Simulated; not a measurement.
# Ni2Ti6, r2SCAN with spin-orbit coupling: a self-consistent calculation at fixed positions

Program: an electronic-structure code (development build), plane waves with its own PAW datasets. The cell is a known structure type with other elements put in, at an estimated volume. It was generated, and needn't be a real material.

## Input

Lengths are in Å, energies in eV and positions fractional. Keys for the starting density, mixing and convergence are left out.

```yaml
crystal:
  lattice:
    - [5.385727, 0.0, 0.0]
    - [-2.692863, 4.664178, 0.0]
    - [0.0, 0.0, 4.308392]
  atoms:
    - { symbol: Ni, position: [0.3333, 0.6667, 0.25], spin: 2, spin_axis: [0.0, 0.0, 1.0] }
    - { symbol: Ni, position: [0.6666, 0.3333, 0.75], spin: -2, spin_axis: [0.0, 0.0, 1.0] }
    - { symbol: Ti, position: [0.833, 0.666, 0.25], spin: 1, spin_axis: [0.0, 0.0, 1.0] }
    - { symbol: Ti, position: [0.167, 0.833, 0.75], spin: -1, spin_axis: [0.0, 0.0, 1.0] }
    - { symbol: Ti, position: [0.334, 0.167, 0.25], spin: 1, spin_axis: [0.0, 0.0, 1.0] }
    - { symbol: Ti, position: [0.167, 0.334, 0.75], spin: -1, spin_axis: [0.0, 0.0, 1.0] }
    - { symbol: Ti, position: [0.833, 0.167, 0.25], spin: 1, spin_axis: [0.0, 0.0, 1.0] }
    - { symbol: Ti, position: [0.666, 0.833, 0.75], spin: -1, spin_axis: [0.0, 0.0, 1.0] }
kpoints:
  mp_grid: { grid: [4, 4, 4], shift: [0.0, 0.0, 0.0] }
magnetization:
  noncollinear: true
  spin_orbit: true
scf:
  occupations: { method: fermi_dirac }
hamiltonian:
  pseudopotentials: { kind: paw_fr }
  xc: r2scan
basis:
  ecutwfc: 500
```

## Result

- Free energy: -26708.7928 eV per cell, -3338.5991 eV per atom (its zero depends on the PAW datasets)
- Energy extrapolated to zero smearing: -26708.6203 eV per cell
- Valence electrons: 108
- k-points at the start of the run: 30
- Spin: spinor wavefunctions, with every site's spin moment under 0.01 μB

Electrons near each atom are the smooth valence density's integral over a sphere (radii in Å: Ni 1.38, Ti 1.40). The spheres may overlap, only waves up to 11 Å⁻¹ are summed, and the values aren't ionic charges.

| Atom | Electrons |
|---|---|
| Ni 1 | 18.03 |
| Ni 2 | 18.03 |
| Ti 3 | 11.29 |
| Ti 4 | 11.29 |
| Ti 5 | 11.29 |
| Ti 6 | 11.29 |
| Ti 7 | 11.29 |
| Ti 8 | 11.29 |

Long-wave Fourier components of the smooth valence density, as its integral over the cell times exp(-iG·r), in electrons:

| h k l | d, Å | Re | Im |
|---|---|---|---|
| 0 1 0 | 4.664 | -6.50 | 0.00 |
| 1 0 0 | 4.664 | -6.51 | -0.01 |
| 1 -1 0 | 4.664 | -6.51 | -0.01 |
| 0 1 1 | 3.165 | 11.0 | 0.00 |
| 0 1 -1 | 3.165 | -11.0 | 0.00 |
| 1 0 1 | 3.165 | -11.0 | -0.01 |
| 1 0 -1 | 3.165 | 11.0 | 0.01 |
| 1 -1 1 | 3.165 | 11.0 | 0.01 |
| 1 -1 -1 | 3.165 | -11.0 | -0.01 |
| 1 1 0 | 2.693 | 12.6 | 0.01 |
| 1 -2 0 | 2.693 | 12.6 | 0.01 |
| 2 -1 0 | 2.693 | 12.6 | 0.02 |
| 0 2 0 | 2.332 | -29.0 | 0.00 |
| 2 0 0 | 2.332 | -29.0 | -0.01 |

This state isn't known to be the ground state.
